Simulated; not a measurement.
# Te4F8, r2SCAN: a self-consistent calculation at fixed positions

Program: an electronic-structure code (development build), plane waves with its own PAW datasets. The cell is a known structure type with other elements put in, at an estimated volume. It was generated, and needn't be a real material.

## Input

Lengths are in Å, energies in eV and positions fractional. Keys for the starting density, mixing and convergence are left out.

```yaml
crystal:
  lattice:
    - [6.959307, 0.0, 0.0]
    - [0.0, 8.283681, 0.0]
    - [-1.325059, 0.0, 5.976936]
  atoms:
    - { symbol: Te, position: [0.631, 0.063, 0.493] }
    - { symbol: Te, position: [0.869, 0.563, 0.007] }
    - { symbol: Te, position: [0.369, 0.937, 0.507] }
    - { symbol: Te, position: [0.131, 0.437, 0.993] }
    - { symbol: F, position: [0.729, 0.2024, 0.6781] }
    - { symbol: F, position: [0.771, 0.7024, 0.8219] }
    - { symbol: F, position: [0.271, 0.7976, 0.3219] }
    - { symbol: F, position: [0.229, 0.2976, 0.1781] }
    - { symbol: F, position: [0.7494, 0.0344, 0.2824] }
    - { symbol: F, position: [0.7506, 0.5344, 0.2176] }
    - { symbol: F, position: [0.2506, 0.9656, 0.7176] }
    - { symbol: F, position: [0.2494, 0.4656, 0.7824] }
kpoints:
  mp_grid: { grid: [3, 2, 3], shift: [0.0, 0.0, 0.5] }
magnetization:
  spin_polarized: false
scf:
  occupations: { method: fermi_dirac }
  lower_state_search: "off"
hamiltonian:
  pseudopotentials: { kind: paw }
  xc: r2scan
basis:
  ecutwfc: 500
```

## Result

- Free energy: -34425.0427 eV per cell, -2868.7536 eV per atom (its zero depends on the PAW datasets)
- Energy extrapolated to zero smearing: -34424.9216 eV per cell
- Valence electrons: 120
- k-points at the start of the run: 10
- Spin: not polarised

Electrons near each atom are the smooth valence density's integral over a sphere (radii in Å: Te 1.40, F 0.96). The spheres may overlap, only waves up to 11 Å⁻¹ are summed, and the values aren't ionic charges.

| Atom | Electrons |
|---|---|
| Te 1 | 16.27 |
| Te 2 | 16.27 |
| Te 3 | 16.27 |
| Te 4 | 16.27 |
| F 5 | 6.95 |
| F 6 | 6.95 |
| F 7 | 6.95 |
| F 8 | 6.95 |
| F 9 | 6.91 |
| F 10 | 6.91 |
| F 11 | 6.91 |
| F 12 | 6.91 |

Long-wave Fourier components of the smooth valence density, as its integral over the cell times exp(-iG·r), in electrons:

| h k l | d, Å | Re | Im |
|---|---|---|---|
| 1 1 0 | 5.253 | -33.9 | 0.00 |
| 1 -1 0 | 5.253 | -33.9 | 0.00 |
| 1 0 -1 | 5.064 | 32.6 | 0.00 |
| 0 1 1 | 4.847 | -54.2 | 0.00 |
| 0 1 -1 | 4.847 | -54.2 | 0.00 |
| 1 1 -1 | 4.321 | -21.9 | 0.00 |
| 1 -1 -1 | 4.321 | 21.9 | 0.00 |
| 0 2 0 | 4.142 | 34.9 | 0.00 |
| 1 0 1 | 4.072 | 36.5 | 0.00 |
| 1 1 1 | 3.654 | -24.8 | 0.00 |
| 1 -1 1 | 3.654 | 24.8 | 0.00 |
| 1 2 0 | 3.537 | 44.2 | 0.00 |
| 1 -2 0 | 3.537 | -44.2 | 0.00 |
| 0 2 1 | 3.404 | 0.92 | 0.00 |

This state isn't known to be the ground state.
